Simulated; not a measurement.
# CdIn2S4, PBE: a self-consistent calculation at fixed positions

Program: an electronic-structure code (development build), plane waves with its own PAW datasets. The cell is a known structure type with other elements put in, at an estimated volume. It was generated, and needn't be a real material.

## Input

Lengths are in Å, energies in eV and positions fractional. Keys for the starting density, mixing and convergence are left out.

```yaml
crystal:
  lattice:
    - [0.0, 5.681169, 0.0]
    - [5.681169, 0.0, 0.0]
    - [2.840584, 2.840584, -5.677048]
  atoms:
    - { symbol: Cd, position: [0.0, 0.0, 0.0] }
    - { symbol: In, position: [0.5, 0.5, 0.0] }
    - { symbol: In, position: [0.75, 0.25, 0.5] }
    - { symbol: S, position: [0.37, 0.39, 0.74] }
    - { symbol: S, position: [0.61, 0.11, 0.26] }
    - { symbol: S, position: [0.89, 0.87, 0.74] }
    - { symbol: S, position: [0.13, 0.63, 0.26] }
kpoints:
  mp_grid: { grid: [4, 4, 3], shift: [0.0, 0.0, 0.0] }
magnetization:
  spin_polarized: false
scf:
  occupations: { method: fermi_dirac }
  lower_state_search: "off"
hamiltonian:
  pseudopotentials: { kind: paw }
  xc: pbe
basis:
  ecutwfc: 420
```

## Result

- Free energy: -23062.4978 eV per cell, -3294.6425 eV per atom (its zero depends on the PAW datasets)
- Energy extrapolated to zero smearing: -23062.4977 eV per cell
- Valence electrons: 70
- k-points at the start of the run: 26
- Spin: not polarised

Electrons near each atom are the smooth valence density's integral over a sphere (radii in Å: Cd 1.40, In 1.40, S 1.32). The spheres may overlap, only waves up to 11 Å⁻¹ are summed, and the values aren't ionic charges.

| Atom | Electrons |
|---|---|
| Cd 1 | 18.84 |
| In 2 | 11.50 |
| In 3 | 11.50 |
| S 4 | 5.34 |
| S 5 | 5.34 |
| S 6 | 5.34 |
| S 7 | 5.34 |

Long-wave Fourier components of the smooth valence density, as the integral over the cell of the density times exp(-iG·r), in electrons:

| h k l | d, Å | Re | Im |
|---|---|---|---|
| 0 0 1 | 5.677 | 16.3 | 0.00 |
| 0 1 1 | 5.081 | 6.73 | 9.41 |
| 1 0 0 | 5.081 | 6.73 | 9.41 |
| 0 1 0 | 5.081 | 6.73 | -9.41 |
| 1 0 1 | 5.081 | 6.73 | -9.41 |
| 1 -1 0 | 4.017 | 15.5 | 0.00 |
| 1 1 1 | 4.017 | 15.5 | 0.00 |
| 1 1 0 | 3.279 | 30.4 | 12.2 |
| 1 -1 -1 | 3.279 | 30.4 | -12.2 |
| 1 1 2 | 3.279 | 30.4 | -12.2 |
| 1 -1 1 | 3.279 | 30.4 | 12.2 |
| 0 1 2 | 3.150 | 6.09 | -8.12 |
| 0 1 -1 | 3.150 | 6.09 | 8.12 |
| 1 0 -1 | 3.150 | 6.09 | -8.12 |

This state isn't known to be the ground state.
